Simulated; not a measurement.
# Tl3Sm3Mg2Na, PBE: a self-consistent calculation at fixed positions

Program: an electronic-structure code (development build), plane waves with its own PAW datasets. The cell is a crystal's, with a point defect. It was generated, and needn't be a real material.

## Input

Lengths are in Å, energies in eV and positions fractional. Keys for the starting density, mixing and convergence are left out.

```yaml
crystal:
  lattice:
    - [3.97265, 6.645769, -0.074873]
    - [-3.939416, 6.626582, -0.003381]
    - [-0.043812, -0.027688, 4.735102]
  atoms:
    - { symbol: Tl, position: [0.351497, 0.317366, 0.496115] }
    - { symbol: Tl, position: [0.656876, 0.659648, 0.467294] }
    - { symbol: Tl, position: [0.983026, 0.994724, 0.994139] }
    - { symbol: Sm, position: [0.584461, 0.416279, 0.981565] }
    - { symbol: Sm, position: [0.420028, 0.022631, 0.009906] }
    - { symbol: Sm, position: [0.992031, 0.569884, 0.983261] }
    - { symbol: Mg, position: [0.248229, 0.7499, 0.485225] }
    - { symbol: Na, position: [0.739547, 0.008467, 0.507857] }
    - { symbol: Mg, position: [0.023806, 0.242417, 0.464867] }
kpoints:
  mp_grid: { grid: [3, 3, 4], shift: [0.0, 0.5, 0.0] }
magnetization:
  spin_polarized: false
scf:
  occupations: { method: fermi_dirac }
  lower_state_search: "off"
hamiltonian:
  pseudopotentials: { kind: paw }
  xc: pbe
basis:
  ecutwfc: 420
```

## Result

- Free energy: -64388.4189 eV per cell, -7154.2688 eV per atom (its zero depends on the PAW datasets)
- Energy extrapolated to zero smearing: -64387.1388 eV per cell
- Valence electrons: 116
- k-points at the start of the run: 19
- Spin: not polarised

Electrons near each atom are the smooth valence density's integral over a sphere (radii in Å: Tl 1.40, Sm 1.40, Mg 1.40, Na 1.40). The spheres may overlap, only waves up to 11 Å⁻¹ are summed, and the values aren't ionic charges.

| Atom | Electrons |
|---|---|
| Tl 1 | 11.50 |
| Tl 2 | 11.45 |
| Tl 3 | 11.40 |
| Sm 4 | 13.66 |
| Sm 5 | 13.66 |
| Sm 6 | 13.64 |
| Mg 7 | 8.86 |
| Na 8 | 8.46 |
| Mg 9 | 8.90 |

Long-wave Fourier components of the smooth valence density, as its integral over the cell times exp(-iG·r), in electrons:

| h k l | d, Å | Re | Im |
|---|---|---|---|
| 1 0 0 | 6.810 | -3.44 | 0.38 |
| 0 1 0 | 6.781 | -1.51 | -3.87 |
| 1 1 0 | 6.636 | -2.70 | 0.75 |
| 0 0 1 | 4.734 | 1.87 | -2.25 |
| 1 -1 0 | 3.955 | 6.42 | -7.07 |
| 1 0 -1 | 3.927 | 4.73 | 2.96 |
| 0 1 1 | 3.900 | 1.48 | -2.15 |
| 1 1 -1 | 3.875 | 4.52 | 0.45 |
| 2 1 0 | 3.869 | 4.50 | 3.48 |
| 0 1 -1 | 3.864 | 0.68 | 0.05 |
| 1 2 0 | 3.853 | 5.93 | 3.77 |
| 1 0 1 | 3.848 | 2.48 | 3.59 |
| 1 1 1 | 3.833 | -3.95 | 3.27 |
| 2 0 0 | 3.405 | 14.5 | -0.61 |

This state isn't known to be the ground state.
